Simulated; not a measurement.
# Ca4Si4Rh4, PBE with spin-orbit coupling: a self-consistent calculation at fixed positions

Program: an electronic-structure code (development build), plane waves with its own PAW datasets. The cell is a known structure type with other elements put in, then strained and with its atoms displaced. It was generated, and needn't be a real material.

## Input

Lengths are in Å, energies in eV and positions fractional. Keys for the starting density, mixing and convergence are left out.

```yaml
crystal:
  lattice:
    - [7.284947, -0.150811, 0.095063]
    - [-0.08938, 4.352274, 0.010772]
    - [0.105935, 0.020254, 8.300553]
  atoms:
    - { symbol: Ca, position: [0.001247, 0.2399, 0.671184] }
    - { symbol: Ca, position: [0.462499, 0.735062, 0.175042] }
    - { symbol: Ca, position: [0.5101, 0.203179, 0.824348] }
    - { symbol: Ca, position: [0.984927, 0.697899, 0.334223] }
    - { symbol: Si, position: [0.286336, 0.249598, 0.384306] }
    - { symbol: Si, position: [0.213721, 0.748819, 0.87718] }
    - { symbol: Si, position: [0.758211, 0.250379, 0.099506] }
    - { symbol: Si, position: [0.750492, 0.782383, 0.617863] }
    - { symbol: Rh, position: [0.11211, 0.241877, 0.072837] }
    - { symbol: Rh, position: [0.367024, 0.715343, 0.571611] }
    - { symbol: Rh, position: [0.655761, 0.197247, 0.439928] }
    - { symbol: Rh, position: [0.852343, 0.719824, 0.95957] }
kpoints:
  mp_grid: { grid: [3, 4, 2], shift: [0.5, 0.5, 0.0] }
magnetization:
  noncollinear: true
  spin_orbit: true
scf:
  occupations: { method: fermi_dirac }
hamiltonian:
  pseudopotentials: { kind: paw_fr }
  xc: pbe
basis:
  ecutwfc: 420
```

## Result

- Free energy: -35434.7517 eV per cell, -2952.8960 eV per atom (its zero depends on the PAW datasets)
- Energy extrapolated to zero smearing: -35434.5913 eV per cell
- Valence electrons: 124
- k-points at the start of the run: 12
- Spin: spinor wavefunctions, with every site's spin moment under 0.01 μB

Electrons near each atom are the smooth valence density's integral over a sphere (radii in Å: Ca 1.40, Si 1.40, Rh 1.40). The spheres may overlap, only waves up to 11 Å⁻¹ are summed, and the values aren't ionic charges.

| Atom | Electrons |
|---|---|
| Ca 1 | 8.49 |
| Ca 2 | 8.44 |
| Ca 3 | 8.45 |
| Ca 4 | 8.46 |
| Si 5 | 3.09 |
| Si 6 | 3.08 |
| Si 7 | 3.26 |
| Si 8 | 3.20 |
| Rh 9 | 15.99 |
| Rh 10 | 15.97 |
| Rh 11 | 16.02 |
| Rh 12 | 16.08 |

Long-wave Fourier components of the smooth valence density, as its integral over the cell times exp(-iG·r), in electrons:

| h k l | d, Å | Re | Im |
|---|---|---|---|
| 0 0 1 | 8.298 | 0.00 | -1.39 |
| 1 0 0 | 7.279 | 2.49 | 3.21 |
| 1 0 1 | 5.544 | 21.7 | -2.65 |
| 1 0 -1 | 5.403 | 20.5 | 3.87 |
| 0 1 0 | 4.349 | -0.40 | 0.08 |
| 0 0 2 | 4.149 | 23.0 | -5.09 |
| 0 1 1 | 3.861 | -2.33 | 1.87 |
| 0 1 -1 | 3.843 | -1.63 | -0.51 |
| 1 -1 0 | 3.803 | -6.76 | 7.10 |
| 1 1 0 | 3.667 | -2.13 | 0.02 |
| 1 0 2 | 3.646 | -18.1 | 4.26 |
| 2 0 0 | 3.639 | 11.2 | 3.95 |
| 1 0 -2 | 3.565 | 23.7 | 8.36 |
| 1 -1 1 | 3.469 | 27.3 | -6.57 |

This state isn't known to be the ground state.
